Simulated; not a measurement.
# Au7K4Ge2, a composed functional: a self-consistent calculation at fixed positions

Program: an electronic-structure code (development build), plane waves with its own PAW datasets. The cell matches entry 1510586 of the Crystallography Open Database, at 1.001 times its volume per atom.

## Input

Lengths are in Å, energies in eV and positions fractional. Keys for the starting density, mixing and convergence are left out.

```yaml
crystal:
  lattice:
    - [3.20704212, 1.85159034, 9.30847601]
    - [-3.20704212, 1.85159034, 9.30847601]
    - [0.0, -3.70317068, 9.30847601]
  atoms:
    - { symbol: Au, position: [0.0, 0.0, 0.0] }
    - { symbol: K, position: [0.189, 0.189, 0.189] }
    - { symbol: K, position: [0.811, 0.811, 0.811] }
    - { symbol: Au, position: [0.77663, 0.20943, 0.77663] }
    - { symbol: Au, position: [0.77663, 0.77663, 0.20943] }
    - { symbol: Au, position: [0.20943, 0.77663, 0.77663] }
    - { symbol: Au, position: [0.22337, 0.79057, 0.22337] }
    - { symbol: Au, position: [0.79057, 0.22337, 0.22337] }
    - { symbol: Au, position: [0.22337, 0.22337, 0.79057] }
    - { symbol: Ge, position: [0.4551, 0.4551, 0.4551] }
    - { symbol: Ge, position: [0.5449, 0.5449, 0.5449] }
    - { symbol: K, position: [0.3144, 0.3144, 0.3144] }
    - { symbol: K, position: [0.6856, 0.6856, 0.6856] }
kpoints:
  mp_grid: { grid: [4, 4, 4], shift: [0.0, 0.0, 0.0] }
magnetization:
  spin_polarized: false
scf:
  occupations: { method: cold, width: 0.0864 }
  lower_state_search: "off"
hamiltonian:
  pseudopotentials: { kind: paw }
  xc: { exchange: { slater: 0.57, b88: 0.43 }, correlation: pbesol }
basis:
  ecutwfc: 420
```

## Result

- Free energy: -105287.9185 eV per cell, -8099.0707 eV per atom (its zero depends on the PAW datasets)
- Energy extrapolated to zero smearing: -105287.9171 eV per cell
- Valence electrons: 197
- k-points at the start of the run: 13
- Spin: not polarised

Electrons near each atom are the smooth valence density's integral over a sphere (radii in Å: Au 1.40, K 1.40, Ge 1.40). The spheres may overlap, only waves up to 11 Å⁻¹ are summed, and the values aren't ionic charges.

| Atom | Electrons |
|---|---|
| Au 1 | 17.90 |
| K 2 | 7.83 |
| K 3 | 7.83 |
| Au 4 | 17.91 |
| Au 5 | 17.91 |
| Au 6 | 17.91 |
| Au 7 | 17.91 |
| Au 8 | 17.91 |
| Au 9 | 17.91 |
| Ge 10 | 13.26 |
| Ge 11 | 13.26 |
| K 12 | 7.83 |
| K 13 | 7.83 |

Long-wave Fourier components of the smooth valence density, as its integral over the cell times exp(-iG·r), in electrons:

| h k l | d, Å | Re | Im |
|---|---|---|---|
| 1 1 1 | 9.309 | 9.32 | 0.00 |
| 0 1 0 | 5.448 | 11.4 | 0.00 |
| 1 0 0 | 5.448 | 11.4 | 0.00 |
| 0 0 1 | 5.448 | 11.4 | 0.00 |
| 1 1 0 | 5.161 | 50.1 | 0.00 |
| 0 1 1 | 5.161 | 50.1 | 0.00 |
| 1 0 1 | 5.161 | 50.1 | 0.00 |
| 2 2 2 | 4.654 | -59.6 | 0.00 |
| 1 2 1 | 4.347 | -3.96 | 0.00 |
| 2 1 1 | 4.347 | -3.96 | 0.00 |
| 1 1 2 | 4.347 | -3.96 | 0.00 |
| 2 2 1 | 3.938 | -0.67 | 0.00 |
| 1 2 2 | 3.938 | -0.67 | 0.00 |
| 2 1 2 | 3.938 | -0.67 | 0.00 |

This state isn't known to be the ground state.
